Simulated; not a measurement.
# Cr2O4, r2SCAN: a self-consistent calculation at fixed positions

Program: an electronic-structure code (development build), plane waves with its own PAW datasets. The cell is a known structure type with other elements put in, at an estimated volume. It was generated, and needn't be a real material.

## Input

Lengths are in Å, energies in eV and positions fractional. Keys for the starting density, mixing and convergence are left out.

```yaml
crystal:
  lattice:
    - [4.43672533, 0.0, 0.0]
    - [0.0, 4.43672533, 0.0]
    - [0.0, 0.0, 2.91648883]
  atoms:
    - { symbol: Cr, position: [0.0, 0.0, 0.0], spin: 2.0 }
    - { symbol: Cr, position: [0.5, 0.5, 0.5], spin: 2.0 }
    - { symbol: O, position: [0.304, 0.304, 0.0] }
    - { symbol: O, position: [0.696, 0.696, 0.0] }
    - { symbol: O, position: [0.804, 0.196, 0.5] }
    - { symbol: O, position: [0.196, 0.804, 0.5] }
kpoints:
  mp_grid: { grid: [4, 4, 6], shift: [0.5, 0.5, 0.5] }
magnetization:
  spin_polarized: true
scf:
  occupations: { method: gaussian, width: 0.0188 }
hamiltonian:
  pseudopotentials: { kind: paw }
  xc: r2scan
basis:
  ecutwfc: 500
```

## Result

- Free energy: -9042.4556 eV per cell, -1507.0759 eV per atom (its zero depends on the PAW datasets)
- Energy extrapolated to zero smearing: -9042.4555 eV per cell
- Valence electrons: 52
- k-points at the start of the run: 9
- Spin: collinear
- Total spin moment of the cell: about 4.0 μB

Electrons near each atom are the smooth valence density's integral over a sphere (radii in Å: Cr 1.40, O 0.95). The spheres may overlap, only waves up to 11 Å⁻¹ are summed, and the values aren't ionic charges. The spin moments are the program's own, from other spheres that don't overlap.

| Atom | Electrons | Spin moment, μB |
|---|---|---|
| Cr 1 | 14.63 | 1.86 |
| Cr 2 | 14.63 | 1.86 |
| O 3 | 5.77 | -0.12 |
| O 4 | 5.77 | -0.12 |
| O 5 | 5.77 | -0.12 |
| O 6 | 5.77 | -0.12 |

Long-wave Fourier components of the smooth valence density, as its integral over the cell times exp(-iG·r), in electrons:

| h k l | d, Å | Re | Im |
|---|---|---|---|
| 1 1 0 | 3.137 | 20.9 | 0.00 |
| 1 -1 0 | 3.137 | 20.9 | 0.00 |
| 0 1 1 | 2.437 | 10.7 | 0.00 |
| 0 1 -1 | 2.437 | 10.7 | 0.00 |
| 1 0 1 | 2.437 | 10.7 | 0.00 |
| 1 0 -1 | 2.437 | 10.7 | 0.00 |
| 0 2 0 | 2.218 | 3.90 | 0.00 |
| 2 0 0 | 2.218 | 3.90 | 0.00 |
| 1 1 1 | 2.136 | -11.7 | 0.00 |
| 1 1 -1 | 2.136 | -11.7 | 0.00 |
| 1 -1 1 | 2.136 | 11.7 | 0.00 |
| 1 -1 -1 | 2.136 | 11.7 | 0.00 |
| 1 2 0 | 1.984 | 7.15 | 0.00 |
| 1 -2 0 | 1.984 | -7.15 | 0.00 |

This state isn't known to be the ground state.
